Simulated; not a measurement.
# SRb, PBE: a self-consistent calculation at fixed positions

Program: an electronic-structure code (development build), plane waves with its own PAW datasets. The system is an isolated atom, molecule or cluster in a periodic box.

## Input

Lengths are in Å, energies in eV and positions fractional. Keys for the starting density, mixing and convergence are left out.

```yaml
crystal:
  lattice:
    - [11.325339, 0.0, 0.0]
    - [0.0, 8.844594, 0.0]
    - [0.0, 0.0, 10.170745]
  atoms:
    - { symbol: S, position: [0.398146, 0.666136, 0.395554] }
    - { symbol: Rb, position: [0.118429, 0.97834, 0.467675] }
kpoints:
  mp_grid: { grid: [1, 1, 1], shift: [0.0, 0.0, 0.0] }
magnetization:
  spin_polarized: false
scf:
  occupations: { method: fermi_dirac }
  lower_state_search: "off"
hamiltonian:
  pseudopotentials: { kind: paw }
  xc: pbe
basis:
  ecutwfc: 420
```

## Result

- Free energy: -4167.4841 eV per cell, -2083.7420 eV per atom (its zero depends on the PAW datasets)
- Energy extrapolated to zero smearing: -4167.3540 eV per cell
- Valence electrons: 15
- k-points at the start of the run: 1
- Spin: not polarised

Electrons near each atom are the smooth valence density's integral over a sphere (radii in Å: S 1.32, Rb 1.40). The spheres may overlap, only waves up to 11 Å⁻¹ are summed, and the values aren't ionic charges.

| Atom | Electrons |
|---|---|
| S 1 | 4.91 |
| Rb 2 | 7.40 |

Long-wave Fourier components of the smooth valence density, as its integral over the cell times exp(-iG·r), in electrons:

| h k l | d, Å | Re | Im |
|---|---|---|---|
| 1 0 0 | 11.325 | 0.70 | -9.10 |
| 0 0 1 | 10.171 | -12.5 | -5.32 |
| 0 1 0 | 8.845 | 4.47 | 6.26 |
| 1 0 1 | 7.567 | -4.77 | 9.31 |
| 1 0 -1 | 7.567 | 1.46 | 5.93 |
| 1 1 0 | 6.971 | 11.0 | -6.27 |
| 1 -1 0 | 6.971 | 3.80 | -0.03 |
| 0 1 1 | 6.674 | -1.64 | -4.49 |
| 0 1 -1 | 6.674 | -7.81 | -4.97 |
| 1 1 1 | 5.750 | -11.2 | 1.39 |
| 1 1 -1 | 5.750 | -7.19 | 9.34 |
| 1 -1 1 | 5.750 | -1.68 | 0.65 |
| 1 -1 -1 | 5.750 | -5.67 | 1.57 |
| 2 0 0 | 5.663 | 1.89 | -1.88 |

This state isn't known to be the ground state.
